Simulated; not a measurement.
# SrHoS2, PBE: a self-consistent calculation at fixed positions

Program: an electronic-structure code (development build), plane waves with its own PAW datasets. The cell is a known structure type with other elements put in, then strained and with its atoms displaced. It was generated, and needn't be a real material.

## Input

Lengths are in Å, energies in eV and positions fractional. Keys for the starting density, mixing and convergence are left out.

```yaml
crystal:
  lattice:
    - [3.940382, -0.077102, -0.031883]
    - [-2.036963, 3.458944, 0.053358]
    - [-2.050435, 1.257258, 7.309384]
  atoms:
    - { symbol: Sr, position: [0.90598, 0.967021, 0.948193] }
    - { symbol: Ho, position: [0.456626, 0.464576, 0.497371] }
    - { symbol: S, position: [0.256734, 0.858185, 0.686149] }
    - { symbol: S, position: [0.792805, 0.213574, 0.290285] }
kpoints:
  mp_grid: { grid: [5, 5, 3], shift: [0.0, 0.5, 0.0] }
magnetization:
  spin_polarized: false
scf:
  occupations: { method: fermi_dirac }
  lower_state_search: "off"
hamiltonian:
  pseudopotentials: { kind: paw }
  xc: pbe
basis:
  ecutwfc: 420
```

## Result

- Free energy: -16672.0173 eV per cell, -4168.0043 eV per atom (its zero depends on the PAW datasets)
- Energy extrapolated to zero smearing: -16671.6827 eV per cell
- Valence electrons: 43
- k-points at the start of the run: 38
- Spin: not polarised

Electrons near each atom are the smooth valence density's integral over a sphere (radii in Å: Sr 1.40, Ho 1.40, S 1.32). The spheres may overlap, only waves up to 11 Å⁻¹ are summed, and the values aren't ionic charges.

| Atom | Electrons |
|---|---|
| Sr 1 | 8.07 |
| Ho 2 | 19.24 |
| S 3 | 5.61 |
| S 4 | 5.39 |

Long-wave Fourier components of the smooth valence density, as its integral over the cell times exp(-iG·r), in electrons:

| h k l | d, Å | Re | Im |
|---|---|---|---|
| 0 0 1 | 7.279 | -14.6 | 2.08 |
| 0 0 2 | 3.639 | 14.0 | 3.10 |
| 1 -1 -1 | 3.441 | -11.1 | -0.17 |
| 0 1 0 | 3.366 | -6.32 | -2.80 |
| 1 0 0 | 3.316 | -8.97 | -1.15 |
| 1 -1 0 | 3.285 | 13.9 | 2.25 |
| 0 1 1 | 3.282 | 12.3 | 7.00 |
| 1 0 -1 | 3.211 | 12.9 | 6.32 |
| 1 -1 -2 | 2.962 | 23.2 | -1.36 |
| 0 1 -1 | 2.870 | 20.6 | 1.14 |
| 1 0 1 | 2.856 | 19.7 | 6.78 |
| 0 1 2 | 2.720 | -8.79 | -0.22 |
| 1 -1 1 | 2.686 | -6.18 | 2.25 |
| 1 0 -2 | 2.665 | -6.09 | -3.86 |

This state isn't known to be the ground state.
